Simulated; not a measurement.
# ErH, r2SCAN +U: a self-consistent calculation at fixed positions

Program: an electronic-structure code (development build), plane waves with its own PAW datasets. The cell is a known structure type with other elements put in, then strained and with its atoms displaced. It was generated, and needn't be a real material.

## Input

Lengths are in Å, energies in eV and positions fractional. Keys for the starting density, mixing and convergence are left out.

```yaml
crystal:
  lattice:
    - [-0.000354, 2.566157, 2.565947]
    - [2.565817, 2.6e-05, 2.565568]
    - [2.566265, 2.566226, -0.000423]
  atoms:
    - { symbol: Er, position: [0.97913, 0.01384, 0.99199] }
    - { symbol: H, position: [0.482922, 0.516999, 0.493668] }
kpoints:
  mp_grid: { grid: [6, 6, 6], shift: [0.0, 0.0, 0.0] }
magnetization:
  spin_polarized: true
scf:
  occupations: { method: fermi_dirac, width: 0.0284 }
hamiltonian:
  pseudopotentials: { kind: paw }
  xc: r2scan
  hubbard:
    projectors: all-electron-ortho-atomic
    sites: [{ species: Er, l: f, u: 6.6, j: 0.84 }]
basis:
  ecutwfc: 500
```

## Result

- Free energy: -12117.1938 eV per cell, -6058.5969 eV per atom (its zero depends on the PAW datasets)
- Energy extrapolated to zero smearing: -12117.1920 eV per cell
- Valence electrons: 23
- k-points at the start of the run: 112
- Spin: collinear
- Total spin moment of the cell: about 3.2 μB

Electrons near each atom are the smooth valence density's integral over a sphere (radii in Å: Er 1.40, H 0.66). The spheres may overlap, only waves up to 11 Å⁻¹ are summed, and the values aren't ionic charges. The spin moments are the program's own, from other spheres that don't overlap.

| Atom | Electrons | Spin moment, μB |
|---|---|---|
| Er 1 | 19.75 | 3.07 |
| H 2 | 0.60 | 0.00 |

Eigenvalues of the Hubbard occupation matrices (spin up; spin down):

- Er 1 4f: 1.00 1.00 1.00 1.00 1.00 1.00 1.00; 0.00 0.00 0.00 1.00 1.00 1.00 1.00

Long-wave Fourier components of the smooth valence density, as its integral over the cell times exp(-iG·r), in electrons:

| h k l | d, Å | Re | Im |
|---|---|---|---|
| 0 0 1 | 2.963 | 13.5 | 0.72 |
| 1 0 0 | 2.963 | 13.4 | 1.82 |
| 1 1 1 | 2.963 | 13.5 | 1.28 |
| 0 1 0 | 2.963 | 13.5 | -1.13 |
| 0 1 1 | 2.566 | 13.3 | -0.51 |
| 1 0 1 | 2.566 | 13.1 | 2.39 |
| 1 1 0 | 2.566 | 13.3 | 0.56 |
| 1 0 -1 | 1.815 | 9.31 | 0.75 |
| 1 1 2 | 1.815 | 9.25 | 1.32 |
| 1 -1 0 | 1.815 | 9.12 | 2.02 |
| 0 1 -1 | 1.815 | 9.25 | -1.28 |
| 2 1 1 | 1.815 | 9.11 | 2.06 |
| 1 2 1 | 1.814 | 9.34 | 0.04 |
| 0 1 2 | 1.548 | 6.72 | 0.10 |

This state isn't known to be the ground state. An open f shell has many self-consistent states, and a run often ends in a higher one.
